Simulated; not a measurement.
# HoC2, PBE: a self-consistent calculation at fixed positions

Program: an electronic-structure code (development build), plane waves with its own PAW datasets. The cell is strained, with displaced atoms. It was generated, and needn't be a real material.

## Input

Lengths are in Å, energies in eV and positions fractional. Keys for the starting density, mixing and convergence are left out.

```yaml
crystal:
  lattice:
    - [-0.004155, 3.707527, 0.163858]
    - [3.590315, -0.004155, 0.009015]
    - [1.785472, 1.713401, -2.974286]
  atoms:
    - { symbol: Ho, position: [0.017759, 0.007564, 0.982003] }
    - { symbol: C, position: [0.375874, 0.42475, 0.177017] }
    - { symbol: C, position: [0.627444, 0.609709, 0.771135] }
kpoints:
  mp_grid: { grid: [6, 6, 6], shift: [0.5, 0.0, 0.5] }
magnetization:
  spin_polarized: false
scf:
  occupations: { method: fermi_dirac }
  lower_state_search: "off"
hamiltonian:
  pseudopotentials: { kind: paw }
  xc: pbe
basis:
  ecutwfc: 420
```

## Result

- Free energy: -11819.2282 eV per cell, -3939.7427 eV per atom (its zero depends on the PAW datasets)
- Energy extrapolated to zero smearing: -11818.9139 eV per cell
- Valence electrons: 29
- k-points at the start of the run: 108
- Spin: not polarised

Electrons near each atom are the smooth valence density's integral over a sphere (radii in Å: Ho 1.40, C 1.06). The spheres may overlap, only waves up to 11 Å⁻¹ are summed, and the values aren't ionic charges.

| Atom | Electrons |
|---|---|
| Ho 1 | 19.03 |
| C 2 | 4.30 |
| C 3 | 4.29 |

Long-wave Fourier components of the smooth valence density, as the integral over the cell of the density times exp(-iG·r), in electrons:

| h k l | d, Å | Re | Im |
|---|---|---|---|
| 1 0 0 | 3.295 | 10.7 | -1.58 |
| 0 1 0 | 3.102 | 9.78 | -0.21 |
| 0 1 1 | 3.088 | 10.1 | 0.71 |
| 0 0 1 | 3.052 | 14.8 | 1.74 |
| 1 0 1 | 3.044 | 9.45 | -0.64 |
| 1 -1 0 | 2.579 | 16.0 | -0.38 |
| 1 1 1 | 2.572 | 16.1 | -0.38 |
| 1 1 0 | 2.034 | 9.92 | -1.57 |
| 1 -1 -1 | 2.029 | 9.60 | -1.70 |
| 1 -1 1 | 1.915 | 9.93 | 0.72 |
| 1 1 2 | 1.906 | 9.65 | 0.77 |
| 1 0 -1 | 1.853 | 9.08 | -2.05 |
| 2 0 1 | 1.848 | 10.3 | -0.65 |
| 0 2 1 | 1.795 | 10.0 | 0.04 |

This state isn't known to be the ground state. Spin polarisation was switched off, and a magnetic state may lie much lower.
